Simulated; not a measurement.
# S4Sn4, a composed functional: a self-consistent calculation at fixed positions

Program: an electronic-structure code (development build), plane waves with its own PAW datasets. The cell is strained, with displaced atoms. It was generated, and needn't be a real material.

## Input

Lengths are in Å, energies in eV and positions fractional. Keys for the starting density, mixing and convergence are left out.

```yaml
crystal:
  lattice:
    - [4.219314, -0.032344, -0.001952]
    - [-0.087582, 11.43188, 0.011532]
    - [-0.001897, 0.004138, 4.125951]
  atoms:
    - { symbol: S, position: [0.441459, 0.86079, 0.281426] }
    - { symbol: S, position: [0.511384, 0.152499, 0.69982] }
    - { symbol: S, position: [0.97037, 0.652047, 0.744992] }
    - { symbol: S, position: [0.983992, 0.338248, 0.262608] }
    - { symbol: Sn, position: [0.099248, 0.132751, 0.218656] }
    - { symbol: Sn, position: [0.929624, 0.888802, 0.734539] }
    - { symbol: Sn, position: [0.546709, 0.391876, 0.767661] }
    - { symbol: Sn, position: [0.468113, 0.623462, 0.202623] }
kpoints:
  mp_grid: { grid: [4, 2, 4], shift: [0.5, 0.5, 0.5] }
magnetization:
  spin_polarized: false
scf:
  occupations: { method: fermi_dirac }
  lower_state_search: "off"
hamiltonian:
  pseudopotentials: { kind: paw }
  xc:
    exchange: { pbe: { weight: 1.0, kappa: 1.251, mu: 0.1956 } }
    correlation: lyp
basis:
  ecutwfc: 420
```

## Result

- Free energy: -27625.6446 eV per cell, -3453.2056 eV per atom (its zero depends on the PAW datasets)
- Energy extrapolated to zero smearing: -27625.6441 eV per cell
- Valence electrons: 80
- k-points at the start of the run: 16
- Spin: not polarised

Electrons near each atom are the smooth valence density's integral over a sphere (radii in Å: S 1.32, Sn 1.40). The spheres may overlap, only waves up to 11 Å⁻¹ are summed, and the values aren't ionic charges.

| Atom | Electrons |
|---|---|
| S 1 | 5.25 |
| S 2 | 5.28 |
| S 3 | 5.26 |
| S 4 | 5.35 |
| Sn 5 | 12.19 |
| Sn 6 | 12.01 |
| Sn 7 | 12.01 |
| Sn 8 | 12.02 |

Long-wave Fourier components of the smooth valence density, as its integral over the cell times exp(-iG·r), in electrons:

| h k l | d, Å | Re | Im |
|---|---|---|---|
| 0 1 0 | 11.431 | -0.05 | -0.81 |
| 0 2 0 | 5.715 | -2.61 | -0.45 |
| 1 0 0 | 4.219 | -2.02 | -0.70 |
| 0 0 1 | 4.126 | 2.66 | 0.37 |
| 1 -1 0 | 3.978 | 20.7 | -1.92 |
| 1 1 0 | 3.938 | 15.1 | -3.58 |
| 0 1 1 | 3.883 | -4.40 | -0.55 |
| 0 1 -1 | 3.878 | -1.97 | 0.24 |
| 0 3 0 | 3.810 | -1.18 | 2.47 |
| 1 -2 0 | 3.420 | 9.49 | 0.42 |
| 1 2 0 | 3.370 | -13.6 | 2.45 |
| 0 2 1 | 3.349 | -22.0 | -0.12 |
| 0 2 -1 | 3.342 | 23.2 | -7.89 |
| 1 0 -1 | 2.951 | 11.6 | -1.89 |

This state isn't known to be the ground state.
